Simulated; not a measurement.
# NaTe, PBE: a self-consistent calculation at fixed positions

Program: an electronic-structure code (development build), plane waves with its own PAW datasets. The cell is a known structure type with other elements put in, at an estimated volume. It was generated, and needn't be a real material.

## Input

Lengths are in Å, energies in eV and positions fractional. Keys for the starting density, mixing and convergence are left out.

```yaml
crystal:
  lattice:
    - [0.0, 3.007941, 3.007941]
    - [3.007941, 0.0, 3.007941]
    - [3.007941, 3.007941, 0.0]
  atoms:
    - { symbol: Na, position: [0.0, 0.0, 0.0] }
    - { symbol: Te, position: [0.5, 0.5, 0.5] }
kpoints:
  mp_grid: { grid: [5, 5, 5], shift: [0.0, 0.0, 0.0] }
magnetization:
  spin_polarized: false
scf:
  occupations: { method: fermi_dirac }
  lower_state_search: "off"
hamiltonian:
  pseudopotentials: { kind: paw }
  xc: pbe
basis:
  ecutwfc: 420
```

## Result

- Free energy: -8467.0482 eV per cell, -4233.5241 eV per atom (its zero depends on the PAW datasets)
- Energy extrapolated to zero smearing: -8467.0157 eV per cell
- Valence electrons: 25
- k-points at the start of the run: 10
- Spin: not polarised

Electrons near each atom are the smooth valence density's integral over a sphere (radii in Å: Na 1.40, Te 1.40). The spheres may overlap, only waves up to 11 Å⁻¹ are summed, and the values aren't ionic charges.

| Atom | Electrons |
|---|---|
| Na 1 | 8.39 |
| Te 2 | 14.06 |

Long-wave Fourier components of the smooth valence density, as its integral over the cell times exp(-iG·r), in electrons:

| h k l | d, Å | Re | Im |
|---|---|---|---|
| 0 1 0 | 3.473 | -3.53 | 0.00 |
| 1 0 0 | 3.473 | -3.53 | 0.00 |
| 0 0 1 | 3.473 | -3.53 | 0.00 |
| 1 1 1 | 3.473 | -3.53 | 0.00 |
| 0 1 1 | 3.008 | 16.0 | 0.00 |
| 1 0 1 | 3.008 | 16.0 | 0.00 |
| 1 1 0 | 3.008 | 16.0 | 0.00 |
| 0 1 -1 | 2.127 | 12.0 | 0.00 |
| 1 0 -1 | 2.127 | 12.0 | 0.00 |
| 1 1 2 | 2.127 | 12.0 | 0.00 |
| 1 2 1 | 2.127 | 12.0 | 0.00 |
| 1 -1 0 | 2.127 | 12.0 | 0.00 |
| 2 1 1 | 2.127 | 12.0 | 0.00 |
| 0 1 2 | 1.814 | -0.29 | 0.00 |

This state isn't known to be the ground state.
